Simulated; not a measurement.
# Er2LiTiF6, PBE: a self-consistent calculation at fixed positions

Program: an electronic-structure code (development build), plane waves with its own PAW datasets. The cell is a known structure type with other elements put in, at an estimated volume. It was generated, and needn't be a real material.

## Input

Lengths are in Å, energies in eV and positions fractional. Keys for the starting density, mixing and convergence are left out.

```yaml
crystal:
  lattice:
    - [0.0, 3.88430191, 3.88430191]
    - [3.88430191, 0.0, 3.88430191]
    - [3.88430191, 3.88430191, 0.0]
  atoms:
    - { symbol: Er, position: [0.25, 0.25, 0.25] }
    - { symbol: Er, position: [0.75, 0.75, 0.75] }
    - { symbol: Li, position: [0.5, 0.5, 0.5] }
    - { symbol: Ti, position: [0.0, 0.0, 0.0] }
    - { symbol: F, position: [0.77, 0.23, 0.23] }
    - { symbol: F, position: [0.23, 0.77, 0.23] }
    - { symbol: F, position: [0.23, 0.77, 0.77] }
    - { symbol: F, position: [0.77, 0.23, 0.77] }
    - { symbol: F, position: [0.23, 0.23, 0.77] }
    - { symbol: F, position: [0.77, 0.77, 0.23] }
kpoints:
  mp_grid: { grid: [4, 4, 4], shift: [0.0, 0.0, 0.0] }
magnetization:
  spin_polarized: true
scf:
  occupations: { method: fermi_dirac }
hamiltonian:
  pseudopotentials: { kind: paw }
  xc: pbe
basis:
  ecutwfc: 420
```

## Result

- Free energy: -31734.8792 eV per cell, -3173.4879 eV per atom (its zero depends on the PAW datasets)
- Energy extrapolated to zero smearing: -31734.5866 eV per cell
- Valence electrons: 101
- k-points at the start of the run: 36 (the crystal's symmetry wasn't imposed)
- Spin: collinear
- Total spin moment of the cell: about 6.3 μB

Electrons near each atom are the smooth valence density's integral over a sphere (radii in Å: Er 1.40, Li 1.40, Ti 1.40, F 0.96). The spheres may overlap, only waves up to 11 Å⁻¹ are summed, and the values aren't ionic charges. The spin moments are the program's own, from other spheres that don't overlap.

| Atom | Electrons | Spin moment, μB |
|---|---|---|
| Er 1 | 20.07 | 2.15 |
| Er 2 | 20.07 | 2.15 |
| Li 3 | 3.17 | 0.01 |
| Ti 4 | 14.21 | 0.81 |
| F 5 | 6.81 | 0.01 |
| F 6 | 6.81 | 0.01 |
| F 7 | 6.81 | 0.01 |
| F 8 | 6.81 | 0.01 |
| F 9 | 6.81 | 0.01 |
| F 10 | 6.81 | 0.01 |

Long-wave Fourier components of the smooth valence density, as its integral over the cell times exp(-iG·r), in electrons:

| h k l | d, Å | Re | Im |
|---|---|---|---|
| 0 0 1 | 4.485 | 11.8 | 0.00 |
| 0 1 0 | 4.485 | 11.8 | 0.00 |
| 1 0 0 | 4.485 | 11.8 | 0.00 |
| 1 1 1 | 4.485 | 11.8 | 0.00 |
| 0 1 1 | 3.884 | -10.3 | 0.00 |
| 1 0 1 | 3.884 | -10.3 | 0.00 |
| 1 1 0 | 3.884 | -10.3 | 0.00 |
| 0 1 -1 | 2.747 | 26.6 | 0.00 |
| 1 0 -1 | 2.747 | 26.6 | 0.00 |
| 1 1 2 | 2.747 | 26.6 | 0.00 |
| 1 2 1 | 2.747 | 26.6 | 0.00 |
| 1 -1 0 | 2.747 | 26.6 | 0.00 |
| 2 1 1 | 2.747 | 26.6 | 0.00 |
| 0 1 2 | 2.342 | 3.27 | 0.00 |

This state isn't known to be the ground state. An open f shell has many self-consistent states, and a run often ends in a higher one.
